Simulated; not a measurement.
# BiSe, PBE: a self-consistent calculation at fixed positions

Program: an electronic-structure code (development build), plane waves with its own PAW datasets. The cell is a crystal's, with a point defect. It was generated, and needn't be a real material.

## Input

Lengths are in Å, energies in eV and positions fractional. Keys for the starting density, mixing and convergence are left out.

```yaml
crystal:
  lattice:
    - [-0.047082, 3.069665, 3.091083]
    - [3.026804, -0.047525, 3.091526]
    - [2.982498, 3.025802, -0.003219]
  atoms:
    - { symbol: Bi, position: [0.926589, 0.160598, 0.022744] }
    - { symbol: Se, position: [0.561572, 0.460675, 0.566251] }
kpoints:
  mp_grid: { grid: [5, 5, 5], shift: [0.5, 0.5, 0.5] }
magnetization:
  spin_polarized: false
scf:
  occupations: { method: fermi_dirac, width: 0.0133 }
hamiltonian:
  pseudopotentials: { kind: paw }
  xc: pbe
basis:
  ecutwfc: 420
```

## Result

- Free energy: -17865.2229 eV per cell, -8932.6115 eV per atom (its zero depends on the PAW datasets)
- Energy extrapolated to zero smearing: -17865.2221 eV per cell
- Valence electrons: 31
- k-points at the start of the run: 63
- Spin: not polarised

Electrons near each atom are the smooth valence density's integral over a sphere (radii in Å: Bi 1.40, Se 1.40). The spheres may overlap, only waves up to 11 Å⁻¹ are summed, and the values aren't ionic charges.

| Atom | Electrons |
|---|---|
| Bi 1 | 12.85 |
| Se 2 | 15.10 |

Long-wave Fourier components of the smooth valence density, as its integral over the cell times exp(-iG·r), in electrons:

| h k l | d, Å | Re | Im |
|---|---|---|---|
| 0 1 0 | 3.574 | -6.71 | -10.7 |
| 1 0 0 | 3.573 | -2.83 | 8.65 |
| 0 0 1 | 3.504 | -1.85 | 3.51 |
| 1 1 1 | 3.499 | -3.08 | 0.47 |
| 1 1 0 | 3.093 | 17.9 | -5.75 |
| 1 0 1 | 3.071 | 15.3 | -5.48 |
| 0 1 1 | 3.027 | 14.1 | -9.08 |
| 1 -1 0 | 2.189 | 7.31 | 0.10 |
| 0 1 -1 | 2.180 | 9.96 | 1.31 |
| 2 1 1 | 2.178 | 9.95 | -8.02 |
| 1 0 -1 | 2.164 | 12.6 | 3.12 |
| 1 2 1 | 2.162 | 7.33 | -7.54 |
| 1 1 2 | 2.124 | 7.98 | -10.5 |
| 1 -1 1 | 1.866 | -2.64 | 9.98 |

This state isn't known to be the ground state.
